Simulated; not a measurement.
# HoH4, r2SCAN: a self-consistent calculation at fixed positions

Program: an electronic-structure code (development build), plane waves with its own PAW datasets. The system is an isolated atom, molecule or cluster in a periodic box.

## Input

Lengths are in Å, energies in eV and positions fractional. Keys for the starting density, mixing and convergence are left out.

```yaml
crystal:
  lattice:
    - [14.413785, 0.0, 0.0]
    - [0.0, 14.107578, 0.0]
    - [0.0, 0.0, 14.180307]
  atoms:
    - { symbol: Ho, position: [0.511166154, 0.539671619, 0.530764995], spin: 4 }
    - { symbol: H, position: [0.613469547, 0.605079831, 0.607105332] }
    - { symbol: H, position: [0.528009439, 0.572558036, 0.392894668] }
    - { symbol: H, position: [0.386530453, 0.58241423, 0.575023048] }
    - { symbol: H, position: [0.524515765, 0.394920169, 0.546656669] }
kpoints:
  mp_grid: { grid: [1, 1, 1], shift: [0.0, 0.0, 0.0] }
magnetization:
  spin_polarized: true
scf:
  occupations: { method: gaussian, width: 0.0474 }
hamiltonian:
  pseudopotentials: { kind: paw }
  xc: r2scan
total_charge: 1
basis:
  ecutwfc: 500
```

## Result

- Free energy: -11383.8821 eV per cell, -2276.7764 eV per atom (its zero depends on the PAW datasets)
- Energy extrapolated to zero smearing: -11383.8818 eV per cell
- Valence electrons: 24
- k-points at the start of the run: 1
- Spin: collinear
- Total spin moment of the cell: about 6.0 μB

Electrons near each atom are the smooth valence density's integral over a sphere (radii in Å: Ho 1.40, H 0.66). The spheres may overlap, only waves up to 11 Å⁻¹ are summed, and the values aren't ionic charges. The spin moments are the program's own, from other spheres that don't overlap.

| Atom | Electrons | Spin moment, μB |
|---|---|---|
| Ho 1 | 18.69 | 3.88 |
| H 2 | 0.55 | 0.40 |
| H 3 | 0.56 | 0.35 |
| H 4 | 0.59 | 0.28 |
| H 5 | 0.54 | 0.44 |

Long-wave Fourier components of the smooth valence density, as its integral over the cell times exp(-iG·r), in electrons:

| h k l | d, Å | Re | Im |
|---|---|---|---|
| 1 0 0 | 14.414 | -22.9 | 1.65 |
| 0 0 1 | 14.180 | -22.6 | 4.48 |
| 0 1 0 | 14.108 | -22.3 | 5.80 |
| 1 0 1 | 10.108 | 21.4 | -5.61 |
| 1 0 -1 | 10.108 | 21.9 | 2.65 |
| 1 1 0 | 10.082 | 21.0 | -6.88 |
| 1 -1 0 | 10.082 | 21.7 | 3.91 |
| 0 1 1 | 10.001 | 19.9 | -9.42 |
| 0 1 -1 | 10.001 | 22.0 | -1.24 |
| 1 1 1 | 8.217 | -18.7 | 10.1 |
| 1 1 -1 | 8.217 | -21.0 | 2.62 |
| 1 -1 1 | 8.217 | -21.1 | 0.23 |
| 1 -1 -1 | 8.217 | -19.8 | -7.53 |
| 2 0 0 | 7.207 | 20.3 | -3.12 |

This state isn't known to be the ground state.
